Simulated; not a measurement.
# Hg2Cl8PdRb2, a composed functional: a self-consistent calculation at fixed positions

Program: an electronic-structure code (development build), plane waves with its own PAW datasets. The cell is disordered. It was generated, and needn't be a real material.

## Input

Lengths are in Å, energies in eV and positions fractional. Keys for the starting density, mixing and convergence are left out.

```yaml
crystal:
  lattice:
    - [6.022228, -0.047235, 1.112087]
    - [0.592875, 8.993013, 0.157071]
    - [-0.592562, 1.88123, 6.622706]
  atoms:
    - { symbol: Hg, position: [0.841123, 0.256926, 0.317718] }
    - { symbol: Hg, position: [0.175339, 0.154642, 0.015042] }
    - { symbol: Cl, position: [0.465398, 0.817076, 0.298759] }
    - { symbol: Cl, position: [0.098674, 0.823295, 0.595863] }
    - { symbol: Cl, position: [0.836769, 0.94737, 0.300447] }
    - { symbol: Cl, position: [0.899571, 0.61438, 0.473876] }
    - { symbol: Cl, position: [0.649506, 0.191256, 0.994988] }
    - { symbol: Cl, position: [0.110263, 0.772371, 0.138904] }
    - { symbol: Pd, position: [0.809937, 0.49819, 0.904188] }
    - { symbol: Rb, position: [0.580711, 0.896713, 0.786392] }
    - { symbol: Rb, position: [0.405364, 0.438392, 0.571562] }
    - { symbol: Cl, position: [0.248946, 0.107872, 0.42635] }
    - { symbol: Cl, position: [0.324129, 0.501764, 0.062624] }
kpoints:
  mp_grid: { grid: [3, 2, 3], shift: [0.0, 0.5, 0.0] }
magnetization:
  spin_polarized: false
scf:
  occupations: { method: fermi_dirac }
  lower_state_search: "off"
hamiltonian:
  pseudopotentials: { kind: paw }
  xc: { exchange: r2scan, correlation: pbe }
basis:
  ecutwfc: 500
```

## Result

- Free energy: -49864.6533 eV per cell, -3835.7426 eV per atom (its zero depends on the PAW datasets)
- Energy extrapolated to zero smearing: -49864.4601 eV per cell
- Valence electrons: 132
- k-points at the start of the run: 9
- Spin: not polarised

Electrons near each atom are the smooth valence density's integral over a sphere (radii in Å: Hg 1.40, Cl 1.28, Pd 1.40, Rb 1.40). The spheres may overlap, only waves up to 11 Å⁻¹ are summed, and the values aren't ionic charges.

| Atom | Electrons |
|---|---|
| Hg 1 | 18.40 |
| Hg 2 | 18.38 |
| Cl 3 | 6.07 |
| Cl 4 | 6.11 |
| Cl 5 | 6.10 |
| Cl 6 | 6.12 |
| Cl 7 | 6.17 |
| Cl 8 | 6.07 |
| Pd 9 | 16.80 |
| Rb 10 | 7.46 |
| Rb 11 | 7.46 |
| Cl 12 | 6.16 |
| Cl 13 | 6.11 |

Long-wave Fourier components of the smooth valence density, as its integral over the cell times exp(-iG·r), in electrons:

| h k l | d, Å | Re | Im |
|---|---|---|---|
| 0 1 0 | 8.640 | 0.23 | -18.0 |
| 0 0 1 | 6.610 | 14.4 | -17.1 |
| 0 1 1 | 6.142 | -15.7 | -25.3 |
| 1 0 0 | 6.096 | 16.5 | 6.87 |
| 1 1 0 | 5.071 | 2.93 | -21.9 |
| 1 -1 0 | 4.897 | -3.31 | -8.78 |
| 0 1 -1 | 4.660 | 8.81 | -0.42 |
| 1 0 1 | 4.656 | 2.02 | -15.1 |
| 1 1 1 | 4.548 | -12.2 | -31.3 |
| 1 0 -1 | 4.325 | 1.37 | 6.82 |
| 0 2 0 | 4.320 | -5.21 | -4.21 |
| 0 2 1 | 4.191 | 2.32 | 9.00 |
| 1 -1 -1 | 4.135 | -9.34 | -12.0 |
| 1 -1 1 | 3.761 | 18.5 | 0.32 |

This state isn't known to be the ground state.
